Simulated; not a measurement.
# Ir8Cm4, a composed functional: a self-consistent calculation at fixed positions

Program: an electronic-structure code (development build), plane waves with its own PAW datasets. The cell is a crystal's, with a point defect. It was generated, and needn't be a real material.

## Input

Lengths are in Å, energies in eV and positions fractional. Keys for the starting density, mixing and convergence are left out.

```yaml
crystal:
  lattice:
    - [-3.632805, 7.832495, 3.99106]
    - [3.691895, 0.094055, 3.86204]
    - [3.689453, 3.896323, 0.096497]
  atoms:
    - { symbol: Ir, position: [0.312734, 0.943053, 0.624238] }
    - { symbol: Ir, position: [0.815285, 0.43619, 0.633867] }
    - { symbol: Ir, position: [0.060386, 0.675164, 0.638335] }
    - { symbol: Ir, position: [0.584793, 0.206064, 0.607419] }
    - { symbol: Cm, position: [0.30772, 0.941493, 0.126338] }
    - { symbol: Ir, position: [0.800904, 0.437455, 0.124801] }
    - { symbol: Ir, position: [0.31833, 0.463296, 0.601486] }
    - { symbol: Ir, position: [0.809507, 0.92551, 0.624367] }
    - { symbol: Ir, position: [0.001071, 0.024061, 0.993486] }
    - { symbol: Cm, position: [0.504753, 0.515594, 0.969524] }
    - { symbol: Cm, position: [0.12131, 0.382789, 0.256423] }
    - { symbol: Cm, position: [0.629722, 0.870551, 0.248132] }
kpoints:
  mp_grid: { grid: [2, 4, 4], shift: [0.0, 0.5, 0.0] }
magnetization:
  spin_polarized: false
scf:
  occupations: { method: fermi_dirac }
  lower_state_search: standard
hamiltonian:
  pseudopotentials: { kind: paw }
  xc: { exchange: r2scan, correlation: pbesol }
basis:
  ecutwfc: 500
```

## Result

- Free energy: -160544.1647 eV per cell, -13378.6804 eV per atom (its zero depends on the PAW datasets)
- Energy extrapolated to zero smearing: -160543.8257 eV per cell
- Valence electrons: 208
- k-points at the start of the run: 16
- Spin: not polarised

Electrons near each atom are the smooth valence density's integral over a sphere (radii in Å: Ir 1.40, Cm 1.40). The spheres may overlap, only waves up to 11 Å⁻¹ are summed, and the values aren't ionic charges.

| Atom | Electrons |
|---|---|
| Ir 1 | 16.18 |
| Ir 2 | 16.13 |
| Ir 3 | 16.10 |
| Ir 4 | 16.27 |
| Cm 5 | 16.07 |
| Ir 6 | 16.21 |
| Ir 7 | 16.25 |
| Ir 8 | 16.15 |
| Ir 9 | 15.63 |
| Cm 10 | 15.64 |
| Cm 11 | 15.53 |
| Cm 12 | 15.58 |

Long-wave Fourier components of the smooth valence density, as its integral over the cell times exp(-iG·r), in electrons:

| h k l | d, Å | Re | Im |
|---|---|---|---|
| 1 0 0 | 8.841 | -0.33 | 3.06 |
| 1 0 1 | 4.605 | -0.38 | 1.18 |
| 0 1 0 | 4.577 | -3.88 | 1.26 |
| 0 1 1 | 4.505 | 0.60 | -3.33 |
| 1 1 1 | 4.468 | -9.46 | -12.3 |
| 2 0 0 | 4.421 | -14.9 | 6.74 |
| 1 -1 0 | 4.328 | -11.3 | -8.03 |
| 0 0 1 | 4.324 | -12.6 | 12.7 |
| 2 0 1 | 3.880 | 0.82 | 1.91 |
| 1 1 0 | 3.844 | 3.71 | -3.62 |
| 1 -1 -1 | 3.676 | 1.54 | -0.49 |
| 2 1 1 | 3.615 | 5.37 | -3.89 |
| 2 -1 0 | 3.438 | 0.43 | 1.72 |
| 1 0 -1 | 3.422 | 3.13 | 0.17 |

This state isn't known to be the ground state.
